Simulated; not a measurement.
# B7, r2SCAN: a self-consistent calculation at fixed positions

Program: an electronic-structure code (development build), plane waves with its own PAW datasets. The cell is disordered. It was generated, and needn't be a real material.

## Input

Lengths are in Å, energies in eV and positions fractional. Keys for the starting density, mixing and convergence are left out.

```yaml
crystal:
  lattice:
    - [3.952923, 0.503105, -0.588076]
    - [0.574473, 4.23263, 0.239517]
    - [-0.568438, -0.301683, 3.533179]
  atoms:
    - { symbol: B, position: [0.870889, 0.086441, 0.551982] }
    - { symbol: B, position: [0.582818, 0.84797, 0.113437] }
    - { symbol: B, position: [0.06822, 0.479869, 0.381672] }
    - { symbol: B, position: [0.386614, 0.037342, 0.561047] }
    - { symbol: B, position: [0.069773, 0.86481, 0.081986] }
    - { symbol: B, position: [0.627098, 0.562111, 0.565408] }
    - { symbol: B, position: [0.636533, 0.294863, 0.013884] }
kpoints:
  mp_grid: { grid: [5, 4, 5], shift: [0.5, 0.0, 0.5] }
magnetization:
  spin_polarized: false
scf:
  occupations: { method: fermi_dirac }
  lower_state_search: "off"
hamiltonian:
  pseudopotentials: { kind: paw }
  xc: r2scan
basis:
  ecutwfc: 500
```

## Result

- Free energy: -1085.3280 eV per cell, -155.0469 eV per atom (its zero depends on the PAW datasets)
- Energy extrapolated to zero smearing: -1085.2984 eV per cell
- Valence electrons: 21
- k-points at the start of the run: 51
- Spin: not polarised

Electrons near each atom are the smooth valence density's integral over a sphere (radii in Å: B 1.15). The spheres may overlap, only waves up to 11 Å⁻¹ are summed, and the values aren't ionic charges.

| Atom | Electrons |
|---|---|
| B 1 | 2.84 |
| B 2 | 2.87 |
| B 3 | 2.62 |
| B 4 | 2.91 |
| B 5 | 2.75 |
| B 6 | 2.73 |
| B 7 | 2.72 |

Long-wave Fourier components of the smooth valence density, as its integral over the cell times exp(-iG·r), in electrons:

| h k l | d, Å | Re | Im |
|---|---|---|---|
| 0 1 0 | 4.144 | 1.68 | 0.21 |
| 1 0 0 | 3.714 | -0.81 | 2.02 |
| 0 0 1 | 3.413 | -1.41 | -1.20 |
| 1 1 0 | 3.178 | 0.56 | -0.62 |
| 1 0 -1 | 3.017 | -0.10 | 1.46 |
| 0 1 1 | 2.674 | 1.49 | 1.09 |
| 1 1 -1 | 2.667 | 0.69 | 0.40 |
| 0 1 -1 | 2.597 | -0.26 | 0.47 |
| 1 -1 0 | 2.481 | -0.64 | -0.48 |
| 1 -1 -1 | 2.261 | -0.61 | -1.26 |
| 1 0 1 | 2.199 | -0.50 | -0.31 |
| 1 1 1 | 2.089 | 1.03 | 1.10 |
| 0 2 0 | 2.072 | 0.91 | 0.35 |
| 1 2 0 | 2.033 | 0.58 | -0.29 |

This state isn't known to be the ground state.
